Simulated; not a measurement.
# Br4Cl2Cd2Bi2, PBEsol: a self-consistent calculation at fixed positions

Program: an electronic-structure code (development build), plane waves with its own PAW datasets. The cell is a known structure type with other elements put in, then strained and with its atoms displaced. It was generated, and needn't be a real material.

## Input

Lengths are in Å, energies in eV and positions fractional. Keys for the starting density, mixing and convergence are left out.

```yaml
crystal:
  lattice:
    - [8.651151, 0.019465, 0.035836]
    - [0.01062, 4.717532, 0.034624]
    - [-1.352738, 0.046551, 6.810895]
  atoms:
    - { symbol: Br, position: [0.896267, 0.202825, 0.529957] }
    - { symbol: Br, position: [0.141348, 0.702756, 0.459152] }
    - { symbol: Br, position: [0.375846, 0.262173, 0.547498] }
    - { symbol: Br, position: [0.619146, 0.735679, 0.447108] }
    - { symbol: Cl, position: [0.838703, 0.795291, 0.081324] }
    - { symbol: Cl, position: [0.184572, 0.291056, 0.950052] }
    - { symbol: Cd, position: [0.93217, 0.756015, 0.654853] }
    - { symbol: Cd, position: [0.108802, 0.202997, 0.348466] }
    - { symbol: Bi, position: [0.60601, 0.267, 0.321798] }
    - { symbol: Bi, position: [0.419862, 0.741014, 0.706796] }
kpoints:
  mp_grid: { grid: [2, 4, 3], shift: [0.5, 0.5, 0.0] }
magnetization:
  spin_polarized: false
scf:
  occupations: { method: gaussian, width: 0.0833 }
  lower_state_search: "off"
hamiltonian:
  pseudopotentials: { kind: paw }
  xc: pbesol
basis:
  ecutwfc: 420
```

## Result

- Free energy: -53914.5550 eV per cell, -5391.4555 eV per atom (its zero depends on the PAW datasets)
- Energy extrapolated to zero smearing: -53914.5408 eV per cell
- Valence electrons: 112
- k-points at the start of the run: 12
- Spin: not polarised

Electrons near each atom are the smooth valence density's integral over a sphere (radii in Å: Br 1.40, Cl 1.28, Cd 1.40, Bi 1.40). The spheres may overlap, only waves up to 11 Å⁻¹ are summed, and the values aren't ionic charges.

| Atom | Electrons |
|---|---|
| Br 1 | 6.49 |
| Br 2 | 6.43 |
| Br 3 | 6.43 |
| Br 4 | 6.44 |
| Cl 5 | 6.09 |
| Cl 6 | 6.08 |
| Cd 7 | 18.92 |
| Cd 8 | 18.97 |
| Bi 9 | 13.04 |
| Bi 10 | 12.92 |

Long-wave Fourier components of the smooth valence density, as its integral over the cell times exp(-iG·r), in electrons:

| h k l | d, Å | Re | Im |
|---|---|---|---|
| 1 0 0 | 8.492 | 15.1 | -3.85 |
| 0 0 1 | 6.816 | -40.8 | -0.69 |
| 1 0 -1 | 5.893 | -7.25 | 1.10 |
| 1 0 1 | 4.880 | -3.43 | 0.72 |
| 0 1 0 | 4.717 | 2.96 | 0.74 |
| 2 0 0 | 4.246 | 16.8 | -4.20 |
| 1 1 0 | 4.136 | -6.99 | 2.58 |
| 1 -1 0 | 4.111 | 19.9 | -0.59 |
| 2 0 -1 | 3.959 | 24.5 | -4.63 |
| 0 1 1 | 3.906 | -37.1 | -1.98 |
| 0 1 -1 | 3.853 | 33.4 | 4.41 |
| 1 -1 -1 | 3.696 | -2.76 | 7.86 |
| 1 1 -1 | 3.669 | 2.65 | 1.90 |
| 1 1 1 | 3.417 | -12.2 | -0.14 |

This state isn't known to be the ground state.
